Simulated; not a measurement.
# Ho6P2O6, r2SCAN: a self-consistent calculation at fixed positions

Program: an electronic-structure code (development build), plane waves with its own PAW datasets. The cell is a known structure type with other elements put in, then strained and with its atoms displaced. It was generated, and needn't be a real material.

## Input

Lengths are in Å, energies in eV and positions fractional. Keys for the starting density, mixing and convergence are left out.

```yaml
crystal:
  lattice:
    - [0.079229, 3.837869, -0.00646]
    - [6.297829, -1.784039, 0.104105]
    - [-1.079985, 1.915894, -10.098391]
  atoms:
    - { symbol: Ho, position: [0.10535, 0.791702, 0.569791] }
    - { symbol: Ho, position: [0.883806, 0.207497, 0.446878] }
    - { symbol: Ho, position: [0.32633, 0.888402, 0.202647] }
    - { symbol: Ho, position: [0.677967, 0.100531, 0.797906] }
    - { symbol: Ho, position: [0.860274, 0.652189, 0.896825] }
    - { symbol: Ho, position: [0.056359, 0.342961, 0.094227] }
    - { symbol: P, position: [0.340494, 0.454272, 0.685162] }
    - { symbol: P, position: [0.60587, 0.560026, 0.330883] }
    - { symbol: O, position: [0.3401, 0.041104, 0.394965] }
    - { symbol: O, position: [0.679611, 0.969949, 0.588572] }
    - { symbol: O, position: [0.319798, 0.727935, 0.98521] }
    - { symbol: O, position: [0.64805, 0.296422, 0.969485] }
    - { symbol: O, position: [0.928691, 0.074531, 0.185774] }
    - { symbol: O, position: [0.111495, 0.902408, 0.80133] }
kpoints:
  mp_grid: { grid: [5, 3, 2], shift: [0.5, 0.5, 0.0] }
magnetization:
  spin_polarized: false
scf:
  occupations: { method: gaussian, width: 0.0309 }
  lower_state_search: standard
hamiltonian:
  pseudopotentials: { kind: paw }
  xc: r2scan
basis:
  ecutwfc: 500
```

## Result

- Free energy: -72919.2940 eV per cell, -5208.5210 eV per atom (its zero depends on the PAW datasets)
- Energy extrapolated to zero smearing: -72919.2490 eV per cell
- Valence electrons: 172
- k-points at the start of the run: 16
- Spin: not polarised

Electrons near each atom are the smooth valence density's integral over a sphere (radii in Å: Ho 1.40, P 1.39, O 0.95). The spheres may overlap, only waves up to 11 Å⁻¹ are summed, and the values aren't ionic charges.

| Atom | Electrons |
|---|---|
| Ho 1 | 18.91 |
| Ho 2 | 18.93 |
| Ho 3 | 19.06 |
| Ho 4 | 19.17 |
| Ho 5 | 19.30 |
| Ho 6 | 19.09 |
| P 7 | 4.32 |
| P 8 | 4.26 |
| O 9 | 5.78 |
| O 10 | 5.79 |
| O 11 | 5.74 |
| O 12 | 5.80 |
| O 13 | 5.76 |
| O 14 | 5.80 |

Long-wave Fourier components of the smooth valence density, as its integral over the cell times exp(-iG·r), in electrons:

| h k l | d, Å | Re | Im |
|---|---|---|---|
| 0 0 1 | 10.076 | 9.33 | 4.38 |
| 0 1 0 | 6.284 | 28.6 | 1.60 |
| 0 1 -1 | 5.662 | -8.46 | 1.40 |
| 0 1 1 | 5.053 | -34.1 | -0.43 |
| 0 0 2 | 5.038 | 8.91 | 1.45 |
| 0 1 -2 | 4.197 | -28.3 | -2.39 |
| 0 1 2 | 3.709 | -16.3 | -6.71 |
| 1 0 0 | 3.672 | 28.5 | 5.49 |
| 1 0 1 | 3.630 | -27.9 | 2.12 |
| 1 -1 1 | 3.594 | 14.8 | 0.84 |
| 1 -1 0 | 3.544 | -40.5 | -0.10 |
| 0 0 3 | 3.359 | -35.4 | 3.90 |
| 1 0 -1 | 3.295 | 22.0 | 3.25 |
| 1 -1 2 | 3.246 | 17.8 | 6.62 |

This state isn't known to be the ground state.
